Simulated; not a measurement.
# La2O2F2, a composed functional: a self-consistent calculation at fixed positions

Program: an electronic-structure code (development build), plane waves with its own PAW datasets. The cell is strained, with displaced atoms. It was generated, and needn't be a real material.

## Input

Lengths are in Å, energies in eV and positions fractional. Keys for the starting density, mixing and convergence are left out.

```yaml
crystal:
  lattice:
    - [4.185604, 0.018811, 0.073915]
    - [0.018811, 4.215501, -0.058952]
    - [0.105732, -0.084328, 5.980562]
  atoms:
    - { symbol: La, position: [0.013707, 0.513524, 0.806716] }
    - { symbol: La, position: [0.528961, 0.998969, 0.242188] }
    - { symbol: O, position: [0.975736, 0.951984, 0.48103] }
    - { symbol: O, position: [0.521003, 0.506775, 0.512587] }
    - { symbol: F, position: [0.02605, 0.929514, 0.040865] }
    - { symbol: F, position: [0.516962, 0.510815, 0.997702] }
kpoints:
  mp_grid: { grid: [4, 4, 3], shift: [0.0, 0.5, 0.0] }
magnetization:
  spin_polarized: false
scf:
  occupations: { method: gaussian, width: 0.0134 }
  lower_state_search: "off"
hamiltonian:
  pseudopotentials: { kind: paw }
  xc: { exchange: { rpbe: 0.13, b88: 0.87 }, correlation: pbe }
basis:
  ecutwfc: 420
```

## Result

- Free energy: -15310.5873 eV per cell, -2551.7646 eV per atom (its zero depends on the PAW datasets)
- Energy extrapolated to zero smearing: -15310.5873 eV per cell
- Valence electrons: 48
- k-points at the start of the run: 24
- Spin: not polarised

Electrons near each atom are the smooth valence density's integral over a sphere (radii in Å: La 1.40, O 0.95, F 0.96). The spheres may overlap, only waves up to 11 Å⁻¹ are summed, and the values aren't ionic charges.

| Atom | Electrons |
|---|---|
| La 1 | 8.18 |
| La 2 | 8.19 |
| O 3 | 5.53 |
| O 4 | 5.51 |
| F 5 | 6.79 |
| F 6 | 6.77 |

Long-wave Fourier components of the smooth valence density, as its integral over the cell times exp(-iG·r), in electrons:

| h k l | d, Å | Re | Im |
|---|---|---|---|
| 0 0 1 | 5.976 | 4.39 | -2.34 |
| 0 1 0 | 4.214 | -0.82 | 5.52 |
| 1 0 0 | 4.184 | -0.02 | 1.76 |
| 0 1 -1 | 3.491 | -2.43 | 13.6 |
| 1 0 1 | 3.486 | 2.39 | 5.36 |
| 0 1 1 | 3.399 | -1.50 | -10.5 |
| 1 0 -1 | 3.371 | 0.17 | -8.55 |
| 0 0 2 | 2.988 | 12.2 | 0.02 |
| 1 1 0 | 2.983 | 11.4 | 3.19 |
| 1 -1 0 | 2.955 | 11.1 | -3.66 |
| 1 -1 1 | 2.697 | -0.56 | -3.05 |
| 1 1 1 | 2.675 | 1.44 | -1.47 |
| 1 1 -1 | 2.664 | 0.02 | 0.69 |
| 1 -1 -1 | 2.603 | 0.00 | -1.04 |

This state isn't known to be the ground state.
